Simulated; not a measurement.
# GaCo2V, a composed functional: a self-consistent calculation at fixed positions

Program: an electronic-structure code (development build), plane waves with its own PAW datasets. The cell is a known structure type with other elements put in, at an estimated volume. It was generated, and needn't be a real material.

## Input

Lengths are in Å, energies in eV and positions fractional. Keys for the starting density, mixing and convergence are left out.

```yaml
crystal:
  lattice:
    - [0.0, 2.824031, 2.824031]
    - [2.824031, 0.0, 2.824031]
    - [2.824031, 2.824031, 0.0]
  atoms:
    - { symbol: Ga, position: [0.5, 0.5, 0.5] }
    - { symbol: Co, position: [0.25, 0.25, 0.25] }
    - { symbol: Co, position: [0.75, 0.75, 0.75] }
    - { symbol: V, position: [0.0, 0.0, 0.0] }
kpoints:
  mp_grid: { grid: [3, 3, 3], shift: [0, 0, 0] }
magnetization:
  spin_polarized: false
scf:
  occupations: { method: methfessel_paxton, width: 0.0503 }
hamiltonian:
  pseudopotentials: { kind: paw }
  xc: { preset: r2scan0, exx: 0.272 }
basis:
  ecutwfc: 500
```

## Result

The hybrid ran on the mesh above. Its free energy and density were then corrected to a 6×6×6 mesh, by adding the change that an r2SCAN run showed between the two meshes.

- Free energy: -16959.2657 eV per cell, -4239.8164 eV per atom (its zero depends on the PAW datasets)
- Valence electrons: 60
- k-points at the start of the run: 4
- Spin: not polarised

Electrons near each atom are the smooth valence density's integral over a sphere (radii in Å: Ga 1.40, Co 1.39, V 1.40). The spheres may overlap, only waves up to 11 Å⁻¹ are summed, and the values aren't ionic charges.

| Atom | Electrons |
|---|---|
| Ga 1 | 12.64 |
| Co 2 | 17.25 |
| Co 3 | 17.25 |
| V 4 | 12.56 |

Long-wave Fourier components of the smooth valence density, as its integral over the cell times exp(-iG·r), in electrons:

| h k l | d, Å | Re | Im |
|---|---|---|---|
| 0 0 1 | 3.261 | -0.75 | 0.00 |
| 0 1 0 | 3.261 | -0.75 | 0.00 |
| 1 0 0 | 3.261 | -0.75 | 0.00 |
| 1 1 1 | 3.261 | -0.75 | 0.00 |
| 0 1 1 | 2.824 | -7.92 | 0.00 |
| 1 0 1 | 2.824 | -7.92 | 0.00 |
| 1 1 0 | 2.824 | -7.92 | 0.00 |
| 1 2 1 | 1.997 | 31.6 | 0.00 |
| 2 1 1 | 1.997 | 31.6 | 0.00 |
| 0 1 -1 | 1.997 | 31.6 | 0.00 |
| 1 0 -1 | 1.997 | 31.6 | 0.00 |
| 1 1 2 | 1.997 | 31.6 | 0.00 |
| 1 -1 0 | 1.997 | 31.6 | 0.00 |
| 0 1 2 | 1.703 | -1.58 | 0.00 |

This state isn't known to be the ground state.
